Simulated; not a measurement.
# O7Na6Sb2, a composed functional: a self-consistent calculation at fixed positions

Program: an electronic-structure code (development build), plane waves with its own PAW datasets. The cell is a crystal's, with a point defect. It was generated, and needn't be a real material.

## Input

Lengths are in Å, energies in eV and positions fractional. Keys for the starting density, mixing and convergence are left out.

```yaml
crystal:
  lattice:
    - [5.764582, 0.023705, -0.162398]
    - [0.026977, 6.589795, 0.002115]
    - [-1.933416, -0.005722, 4.930698]
  atoms:
    - { symbol: O, position: [0.225728, 0.35983, 0.446356] }
    - { symbol: O, position: [0.785705, 0.363933, 0.052099] }
    - { symbol: O, position: [0.758706, 0.666137, 0.477545] }
    - { symbol: O, position: [0.211399, 0.68377, 0.958256] }
    - { symbol: Na, position: [0.445578, 0.394211, 0.205601] }
    - { symbol: Na, position: [0.476472, 0.580835, 0.770439] }
    - { symbol: Sb, position: [0.04335, 0.114859, 0.310633] }
    - { symbol: Sb, position: [0.98509, 0.888129, 0.760644] }
    - { symbol: O, position: [0.235476, 0.100063, 0.991302] }
    - { symbol: O, position: [0.773096, 0.906074, 0.968624] }
    - { symbol: O, position: [0.176757, 0.920798, 0.467817] }
    - { symbol: Na, position: [0.48383, 0.889746, 0.261996] }
    - { symbol: Na, position: [0.520753, 0.125816, 0.74713] }
    - { symbol: Na, position: [0.02423, 0.585305, 0.279524] }
    - { symbol: Na, position: [0.032634, 0.375021, 0.748197] }
kpoints:
  mp_grid: { grid: [4, 3, 4], shift: [0.5, 0.0, 0.0] }
magnetization:
  spin_polarized: false
scf:
  occupations: { method: fermi_dirac }
  lower_state_search: "off"
hamiltonian:
  pseudopotentials: { kind: paw }
  xc: { exchange: { b88: 0.35, rpw86: 0.65 }, correlation: pbe }
basis:
  ecutwfc: 420
```

## Result

- Free energy: -26004.3828 eV per cell, -1733.6255 eV per atom (its zero depends on the PAW datasets)
- Energy extrapolated to zero smearing: -26004.3820 eV per cell
- Valence electrons: 126
- k-points at the start of the run: 24
- Spin: not polarised

Electrons near each atom are the smooth valence density's integral over a sphere (radii in Å: O 0.95, Na 1.40, Sb 1.40). The spheres may overlap, only waves up to 11 Å⁻¹ are summed, and the values aren't ionic charges.

| Atom | Electrons |
|---|---|
| O 1 | 5.82 |
| O 2 | 5.59 |
| O 3 | 5.62 |
| O 4 | 5.79 |
| Na 5 | 8.53 |
| Na 6 | 8.46 |
| Sb 7 | 14.70 |
| Sb 8 | 13.78 |
| O 9 | 5.72 |
| O 10 | 5.72 |
| O 11 | 6.16 |
| Na 12 | 8.76 |
| Na 13 | 8.68 |
| Na 14 | 9.11 |
| Na 15 | 8.55 |

Long-wave Fourier components of the smooth valence density, as its integral over the cell times exp(-iG·r), in electrons:

| h k l | d, Å | Re | Im |
|---|---|---|---|
| 0 1 0 | 6.590 | 6.79 | 0.61 |
| 1 0 0 | 5.307 | 15.9 | -13.2 |
| 0 0 1 | 4.874 | 2.75 | -1.51 |
| 1 0 -1 | 4.595 | -0.67 | 4.84 |
| 1 1 0 | 4.149 | 0.01 | 0.04 |
| 1 -1 0 | 4.117 | 13.3 | -2.00 |
| 0 1 1 | 3.921 | -5.04 | 1.55 |
| 0 1 -1 | 3.917 | 5.56 | -3.81 |
| 1 1 -1 | 3.780 | 20.7 | 0.55 |
| 1 -1 -1 | 3.759 | -9.80 | -0.60 |
| 0 2 0 | 3.295 | 11.3 | 7.09 |
| 1 0 1 | 3.045 | -11.0 | 3.81 |
| 2 0 -1 | 2.844 | -6.83 | 3.29 |
| 1 2 0 | 2.809 | -3.77 | 0.25 |

This state isn't known to be the ground state.
